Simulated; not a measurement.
# VO3Sr, r2SCAN: a self-consistent calculation at fixed positions

Program: an electronic-structure code (development build), plane waves with its own PAW datasets. The cell is a known structure type with other elements put in, at an estimated volume. It was generated, and needn't be a real material.

## Input

Lengths are in Å, energies in eV and positions fractional. Keys for the starting density, mixing and convergence are left out.

```yaml
crystal:
  lattice:
    - [3.84139548, 0.0, 0.0]
    - [0.0, 3.84139548, 0.0]
    - [0.0, 0.0, 3.84139548]
  atoms:
    - { symbol: V, position: [0.0, 0.0, 0.0], spin: 2.0 }
    - { symbol: O, position: [0.5, 0.0, 0.0] }
    - { symbol: O, position: [0.0, 0.5, 0.0] }
    - { symbol: O, position: [0.0, 0.0, 0.5] }
    - { symbol: Sr, position: [0.5, 0.5, 0.5] }
kpoints:
  mp_grid: { grid: [5, 5, 5], shift: [0.0, 0.0, 0.0] }
magnetization:
  spin_polarized: true
scf:
  occupations: { method: fermi_dirac }
hamiltonian:
  pseudopotentials: { kind: paw }
  xc: r2scan
basis:
  ecutwfc: 500
```

## Result

- Free energy: -8185.3612 eV per cell, -1637.0722 eV per atom (its zero depends on the PAW datasets)
- Energy extrapolated to zero smearing: -8185.3443 eV per cell
- Valence electrons: 41
- k-points at the start of the run: 10
- Spin: collinear
- Total spin moment of the cell: about 1.0 μB

Electrons near each atom are the smooth valence density's integral over a sphere (radii in Å: V 1.40, O 0.95, Sr 1.40). The spheres may overlap, only waves up to 11 Å⁻¹ are summed, and the values aren't ionic charges. The spin moments are the program's own, from other spheres that don't overlap.

| Atom | Electrons | Spin moment, μB |
|---|---|---|
| V 1 | 13.46 | 0.81 |
| O 2 | 5.78 | -0.02 |
| O 3 | 5.78 | -0.02 |
| O 4 | 5.78 | -0.02 |
| Sr 5 | 8.08 | 0.00 |

Long-wave Fourier components of the smooth valence density, as its integral over the cell times exp(-iG·r), in electrons:

| h k l | d, Å | Re | Im |
|---|---|---|---|
| 0 0 1 | 3.841 | 8.62 | 0.00 |
| 0 1 0 | 3.841 | 8.62 | 0.00 |
| 1 0 0 | 3.841 | 8.62 | 0.00 |
| 0 1 1 | 2.716 | 7.42 | 0.00 |
| 0 1 -1 | 2.716 | 7.42 | 0.00 |
| 1 0 1 | 2.716 | 7.42 | 0.00 |
| 1 0 -1 | 2.716 | 7.42 | 0.00 |
| 1 1 0 | 2.716 | 7.42 | 0.00 |
| 1 -1 0 | 2.716 | 7.42 | 0.00 |
| 1 1 1 | 2.218 | -7.05 | 0.00 |
| 1 1 -1 | 2.218 | -7.05 | 0.00 |
| 1 -1 1 | 2.218 | -7.05 | 0.00 |
| 1 -1 -1 | 2.218 | -7.05 | 0.00 |
| 0 0 2 | 1.921 | 16.0 | 0.00 |

This state isn't known to be the ground state.
